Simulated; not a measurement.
# ErH2, PBE: a self-consistent calculation at fixed positions

Program: an electronic-structure code (development build), plane waves with its own PAW datasets. The cell is a known structure type with other elements put in, then strained and with its atoms displaced. It was generated, and needn't be a real material.

## Input

Lengths are in Å, energies in eV and positions fractional. Keys for the starting density, mixing and convergence are left out.

```yaml
crystal:
  lattice:
    - [0.012187, 2.5575, 2.54937]
    - [2.520724, 0.00877, 2.552788]
    - [2.522517, 2.562711, 0.006976]
  atoms:
    - { symbol: Er, position: [0.027333, 0.973336, 0.990468] }
    - { symbol: H, position: [0.238076, 0.258882, 0.251677] }
    - { symbol: H, position: [0.771471, 0.726166, 0.760589] }
kpoints:
  mp_grid: { grid: [6, 6, 6], shift: [0.5, 0.0, 0.0] }
magnetization:
  spin_polarized: false
scf:
  occupations: { method: fermi_dirac }
  lower_state_search: "off"
hamiltonian:
  pseudopotentials: { kind: paw }
  xc: pbe
basis:
  ecutwfc: 420
```

## Result

- Free energy: -12119.5402 eV per cell, -4039.8467 eV per atom (its zero depends on the PAW datasets)
- Energy extrapolated to zero smearing: -12119.2740 eV per cell
- Valence electrons: 24
- k-points at the start of the run: 108
- Spin: not polarised

Electrons near each atom are the smooth valence density's integral over a sphere (radii in Å: Er 1.40, H 0.66). The spheres may overlap, only waves up to 11 Å⁻¹ are summed, and the values aren't ionic charges.

| Atom | Electrons |
|---|---|
| Er 1 | 20.09 |
| H 2 | 0.71 |
| H 3 | 0.71 |

Long-wave Fourier components of the smooth valence density, as its integral over the cell times exp(-iG·r), in electrons:

| h k l | d, Å | Re | Im |
|---|---|---|---|
| 1 1 1 | 2.943 | 14.3 | 0.80 |
| 0 0 1 | 2.932 | 14.4 | 0.85 |
| 0 1 0 | 2.930 | 14.0 | 2.38 |
| 1 0 0 | 2.924 | 14.3 | -2.45 |
| 1 0 1 | 2.556 | 11.5 | -1.36 |
| 1 1 0 | 2.548 | 11.6 | -0.08 |
| 0 1 1 | 2.515 | 11.1 | 2.89 |
| 2 1 1 | 1.806 | 9.81 | -1.09 |
| 0 1 -1 | 1.803 | 9.79 | 1.04 |
| 1 1 2 | 1.798 | 9.75 | 0.99 |
| 1 2 1 | 1.794 | 9.56 | 2.00 |
| 1 -1 0 | 1.788 | 9.21 | -3.03 |
| 1 0 -1 | 1.786 | 9.48 | -2.04 |
| 2 1 2 | 1.542 | 7.10 | -0.40 |

This state isn't known to be the ground state.
